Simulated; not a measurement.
# Ca2Co2Sn2Ni, r2SCAN: a self-consistent calculation at fixed positions

Program: an electronic-structure code (development build), plane waves with its own PAW datasets. The cell is a crystal's, with a point defect. It was generated, and needn't be a real material.

## Input

Lengths are in Å, energies in eV and positions fractional. Keys for the starting density, mixing and convergence are left out.

```yaml
crystal:
  lattice:
    - [4.562864, -0.001107, -0.010953]
    - [-2.282391, 3.953356, 0.003842]
    - [-0.017949, -0.003094, 7.475887]
  atoms:
    - { symbol: Ca, position: [0.001002, 0.978887, 0.249057] }
    - { symbol: Ca, position: [0.048911, 0.046174, 0.728715] }
    - { symbol: Co, position: [0.368873, 0.687609, 0.036441] }
    - { symbol: Co, position: [0.68059, 0.31343, 0.568788] }
    - { symbol: Sn, position: [0.352525, 0.64228, 0.453742] }
    - { symbol: Sn, position: [0.710294, 0.358053, 0.970469] }
    - { symbol: Ni, position: [0.397284, 0.817999, 0.757284] }
kpoints:
  mp_grid: { grid: [5, 5, 3], shift: [0.0, 0.0, 0.5] }
magnetization:
  spin_polarized: false
scf:
  occupations: { method: fermi_dirac }
  lower_state_search: "off"
hamiltonian:
  pseudopotentials: { kind: paw }
  xc: r2scan
basis:
  ecutwfc: 500
```

## Result

- Free energy: -31828.1813 eV per cell, -4546.8830 eV per atom (its zero depends on the PAW datasets)
- Energy extrapolated to zero smearing: -31828.0640 eV per cell
- Valence electrons: 100
- k-points at the start of the run: 38
- Spin: not polarised

Electrons near each atom are the smooth valence density's integral over a sphere (radii in Å: Ca 1.40, Co 1.39, Sn 1.40, Ni 1.38). The spheres may overlap, only waves up to 11 Å⁻¹ are summed, and the values aren't ionic charges.

| Atom | Electrons |
|---|---|
| Ca 1 | 8.48 |
| Ca 2 | 8.77 |
| Co 3 | 16.70 |
| Co 4 | 16.50 |
| Sn 5 | 12.48 |
| Sn 6 | 12.37 |
| Ni 7 | 18.09 |

Long-wave Fourier components of the smooth valence density, as its integral over the cell times exp(-iG·r), in electrons:

| h k l | d, Å | Re | Im |
|---|---|---|---|
| 0 0 1 | 7.476 | 1.02 | 18.9 |
| 0 1 0 | 3.953 | -3.81 | 12.9 |
| 1 -1 0 | 3.953 | -23.7 | 10.3 |
| 1 0 0 | 3.951 | -23.0 | -7.16 |
| 0 0 2 | 3.738 | 10.7 | -8.44 |
| 1 0 -1 | 3.500 | -1.44 | 5.93 |
| 1 -1 -1 | 3.500 | -5.10 | 21.3 |
| 0 1 -1 | 3.496 | -1.77 | 5.05 |
| 0 1 1 | 3.493 | -0.09 | 16.0 |
| 1 -1 1 | 3.489 | 1.35 | -9.99 |
| 1 0 1 | 3.487 | -2.50 | -16.3 |
| 1 0 -2 | 2.721 | -20.9 | 8.23 |
| 1 -1 -2 | 2.721 | -9.73 | -4.15 |
| 0 1 -2 | 2.717 | -24.6 | -9.15 |

This state isn't known to be the ground state.
